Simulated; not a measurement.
# FeF6Rb2K, r2SCAN: a self-consistent calculation at fixed positions

Program: an electronic-structure code (development build), plane waves with its own PAW datasets. The cell is a slab in vacuum. It was generated, and needn't be a real material.

## Input

Lengths are in Å, energies in eV and positions fractional. Keys for the starting density, mixing and convergence are left out.

```yaml
crystal:
  lattice:
    - [6.496804, 0.0, 0.0]
    - [-0.120609, 6.283768, 0.0]
    - [0.0, 0.0, 15.118545]
  atoms:
    - { symbol: Fe, position: [0.602655, 0.403062, 0.225053] }
    - { symbol: F, position: [0.81501, 0.608759, 0.229617] }
    - { symbol: F, position: [0.374212, 0.595527, 0.234167] }
    - { symbol: F, position: [0.381723, 0.158099, 0.230657] }
    - { symbol: F, position: [0.807181, 0.19, 0.22798] }
    - { symbol: F, position: [0.115854, 0.893561, 0.066] }
    - { symbol: F, position: [0.604891, 0.393413, 0.1057] }
    - { symbol: Rb, position: [0.108405, 0.371671, 0.086985] }
    - { symbol: Rb, position: [0.617721, 0.897633, 0.084799] }
    - { symbol: K, position: [0.116972, 0.905868, 0.229416] }
kpoints:
  mp_grid: { grid: [3, 3, 1], shift: [0.0, 0.0, 0.0] }
magnetization:
  spin_polarized: true
scf:
  occupations: { method: fermi_dirac, width: 0.0155 }
hamiltonian:
  pseudopotentials: { kind: paw }
  xc: r2scan
basis:
  ecutwfc: 500
```

## Result

- Free energy: -17452.1630 eV per cell, -1745.2163 eV per atom (its zero depends on the PAW datasets)
- Energy extrapolated to zero smearing: -17452.1630 eV per cell
- Valence electrons: 85
- k-points at the start of the run: 5
- Spin: collinear
- Total spin moment of the cell: about 5.0 μB

Electrons near each atom are the smooth valence density's integral over a sphere (radii in Å: Fe 1.40, F 0.96, Rb 1.40, K 1.40). The spheres may overlap, only waves up to 11 Å⁻¹ are summed, and the values aren't ionic charges. The spin moments are the program's own, from other spheres that don't overlap.

| Atom | Electrons | Spin moment, μB |
|---|---|---|
| Fe 1 | 15.97 | 3.83 |
| F 2 | 6.73 | 0.14 |
| F 3 | 6.71 | 0.12 |
| F 4 | 6.71 | 0.09 |
| F 5 | 6.73 | 0.12 |
| F 6 | 6.68 | 0.00 |
| F 7 | 6.75 | 0.17 |
| Rb 8 | 7.43 | 0.00 |
| Rb 9 | 7.43 | 0.00 |
| K 10 | 7.90 | 0.00 |

Long-wave Fourier components of the smooth valence density, as its integral over the cell times exp(-iG·r), in electrons:

| h k l | d, Å | Re | Im |
|---|---|---|---|
| 0 0 1 | 15.118 | 33.6 | -67.9 |
| 0 0 2 | 7.559 | -34.9 | -38.6 |
| 1 0 0 | 6.496 | -10.3 | 6.41 |
| 0 1 0 | 6.284 | -9.04 | -8.54 |
| 1 0 1 | 5.968 | 6.56 | 11.9 |
| 1 0 -1 | 5.968 | -7.95 | -10.7 |
| 0 1 1 | 5.803 | -8.91 | 9.17 |
| 0 1 -1 | 5.803 | 9.05 | -11.9 |
| 0 0 3 | 5.040 | -19.4 | 17.8 |
| 1 0 2 | 4.927 | 15.2 | -3.97 |
| 1 0 -2 | 4.927 | 8.53 | -11.7 |
| 0 1 2 | 4.832 | 7.81 | 12.1 |
| 0 1 -2 | 4.832 | 16.3 | 5.37 |
| 1 -1 0 | 4.560 | 5.91 | -21.5 |

This state isn't known to be the ground state.
